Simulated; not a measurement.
# C3H6Cl, a composed functional: a self-consistent calculation at fixed positions

Program: an electronic-structure code (development build), plane waves with its own PAW datasets. The system is an isolated atom, molecule or cluster in a periodic box.

## Input

Lengths are in Å, energies in eV and positions fractional. Keys for the starting density, mixing and convergence are left out.

```yaml
crystal:
  lattice:
    - [12.043913, 0.0, 0.0]
    - [0.0, 13.105361, 0.0]
    - [0.0, 0.0, 12.36471]
  atoms:
    - { symbol: C, position: [0.530858226, 0.612015322, 0.550188389], spin: 1.0 }
    - { symbol: C, position: [0.553906429, 0.504764044, 0.506290933] }
    - { symbol: C, position: [0.453891516, 0.468209977, 0.44739313] }
    - { symbol: H, position: [0.492170377, 0.658493072, 0.493968962] }
    - { symbol: H, position: [0.470334497, 0.602211996, 0.624956876] }
    - { symbol: H, position: [0.56814107, 0.449958881, 0.577739374] }
    - { symbol: H, position: [0.623060206, 0.500130526, 0.453829615] }
    - { symbol: Cl, position: [0.47118322, 0.341506928, 0.406253785] }
    - { symbol: H, position: [0.433951749, 0.513787786, 0.375043124] }
    - { symbol: H, position: [0.376939794, 0.466030575, 0.496755047] }
kpoints:
  mp_grid: { grid: [1, 1, 1], shift: [0.0, 0.0, 0.0] }
magnetization:
  spin_polarized: true
scf:
  occupations: { method: fermi_dirac }
hamiltonian:
  pseudopotentials: { kind: paw }
  xc:
    exchange: { pbe: { weight: 1.0, kappa: 0.799, mu: 0.2151 } }
    correlation: pbesol
basis:
  ecutwfc: 420
```

## Result

- Free energy: -1931.1243 eV per cell, -193.1124 eV per atom (its zero depends on the PAW datasets)
- Energy extrapolated to zero smearing: -1931.1243 eV per cell
- Valence electrons: 25
- k-points at the start of the run: 1
- Spin: collinear
- Total spin moment of the cell: about 1.0 μB

Electrons near each atom are the smooth valence density's integral over a sphere (radii in Å: C 1.06, H 0.66, Cl 1.28). The spheres may overlap, only waves up to 11 Å⁻¹ are summed, and the values aren't ionic charges. The spin moments are the program's own, from other spheres that don't overlap.

| Atom | Electrons | Spin moment, μB |
|---|---|---|
| C 1 | 4.18 | 0.15 |
| C 2 | 4.68 | 0.00 |
| C 3 | 4.57 | 0.01 |
| H 4 | 0.95 | 0.00 |
| H 5 | 0.77 | 0.00 |
| H 6 | 0.81 | 0.00 |
| H 7 | 0.92 | 0.01 |
| Cl 8 | 6.39 | 0.01 |
| H 9 | 0.87 | 0.00 |
| H 10 | 0.86 | 0.00 |

Long-wave Fourier components of the smooth valence density, as its integral over the cell times exp(-iG·r), in electrons:

| h k l | d, Å | Re | Im |
|---|---|---|---|
| 0 1 0 | 13.105 | -19.4 | -2.92 |
| 0 0 1 | 12.365 | -21.9 | -3.52 |
| 1 0 0 | 12.044 | -22.8 | -0.44 |
| 0 1 1 | 8.994 | 12.9 | 4.19 |
| 0 1 -1 | 8.994 | 21.5 | -0.08 |
| 1 1 0 | 8.868 | 16.0 | 2.61 |
| 1 -1 0 | 8.868 | 19.1 | -2.62 |
| 1 0 1 | 8.627 | 18.5 | 3.32 |
| 1 0 -1 | 8.627 | 21.4 | -3.08 |
| 1 1 1 | 7.206 | -9.04 | -2.96 |
| 1 1 -1 | 7.206 | -19.3 | -0.25 |
| 1 -1 1 | 7.206 | -19.9 | -0.42 |
| 1 -1 -1 | 7.206 | -13.9 | 4.48 |
| 0 2 0 | 6.553 | 7.96 | 2.28 |

This state isn't known to be the ground state.
